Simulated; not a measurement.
# YbGe2Al2, a composed functional: a self-consistent calculation at fixed positions

Program: an electronic-structure code (development build), plane waves with its own PAW datasets. The cell matches entry 1519095 of the Crystallography Open Database, at 1.040 times its volume per atom.

## Input

Lengths are in Å, energies in eV and positions fractional. Keys for the starting density, mixing and convergence are left out.

```yaml
crystal:
  lattice:
    - [4.23430264, 0.0, 0.0]
    - [-2.11715132, 3.66701349, 0.0]
    - [0.0, 0.0, 7.16254734]
  atoms:
    - { symbol: Yb, position: [0.0, 0.0, 0.0] }
    - { symbol: Ge, position: [0.33333, 0.66667, 0.2585] }
    - { symbol: Ge, position: [0.66667, 0.33333, 0.7415] }
    - { symbol: Al, position: [0.33333, 0.66667, 0.6323] }
    - { symbol: Al, position: [0.66667, 0.33333, 0.3677] }
kpoints:
  mp_grid: { grid: [5, 5, 3], shift: [0.0, 0.0, 0.0] }
magnetization:
  spin_polarized: false
scf:
  occupations: { method: fermi_dirac }
  lower_state_search: "off"
hamiltonian:
  pseudopotentials: { kind: paw }
  xc: { exchange: { rpw86: 0.42, pbe: 0.58 }, correlation: pbe }
basis:
  ecutwfc: 420
```

## Result

- Free energy: -23526.4007 eV per cell, -4705.2801 eV per atom (its zero depends on the PAW datasets)
- Energy extrapolated to zero smearing: -23526.3417 eV per cell
- Valence electrons: 58
- k-points at the start of the run: 12
- Spin: not polarised

Electrons near each atom are the smooth valence density's integral over a sphere (radii in Å: Yb 1.40, Ge 1.40, Al 1.40). The spheres may overlap, only waves up to 11 Å⁻¹ are summed, and the values aren't ionic charges.

| Atom | Electrons |
|---|---|
| Yb 1 | 22.02 |
| Ge 2 | 13.19 |
| Ge 3 | 13.19 |
| Al 4 | 2.07 |
| Al 5 | 2.07 |

Long-wave Fourier components of the smooth valence density, as its integral over the cell times exp(-iG·r), in electrons:

| h k l | d, Å | Re | Im |
|---|---|---|---|
| 0 0 1 | 7.162 | 17.6 | 0.00 |
| 0 1 0 | 3.667 | 6.44 | 0.00 |
| 1 0 0 | 3.667 | 6.44 | 0.00 |
| 1 -1 0 | 3.667 | 6.44 | 0.00 |
| 0 0 2 | 3.581 | -3.44 | 0.00 |
| 0 1 1 | 3.264 | 35.0 | 0.00 |
| 0 1 -1 | 3.264 | 1.42 | 0.00 |
| 1 0 1 | 3.264 | 1.42 | 0.00 |
| 1 0 -1 | 3.264 | 35.0 | 0.00 |
| 1 -1 1 | 3.264 | 35.0 | 0.00 |
| 1 -1 -1 | 3.264 | 1.42 | 0.00 |
| 0 1 2 | 2.562 | 22.2 | 0.00 |
| 0 1 -2 | 2.562 | 24.9 | 0.00 |
| 1 0 2 | 2.562 | 24.9 | 0.00 |

This state isn't known to be the ground state.
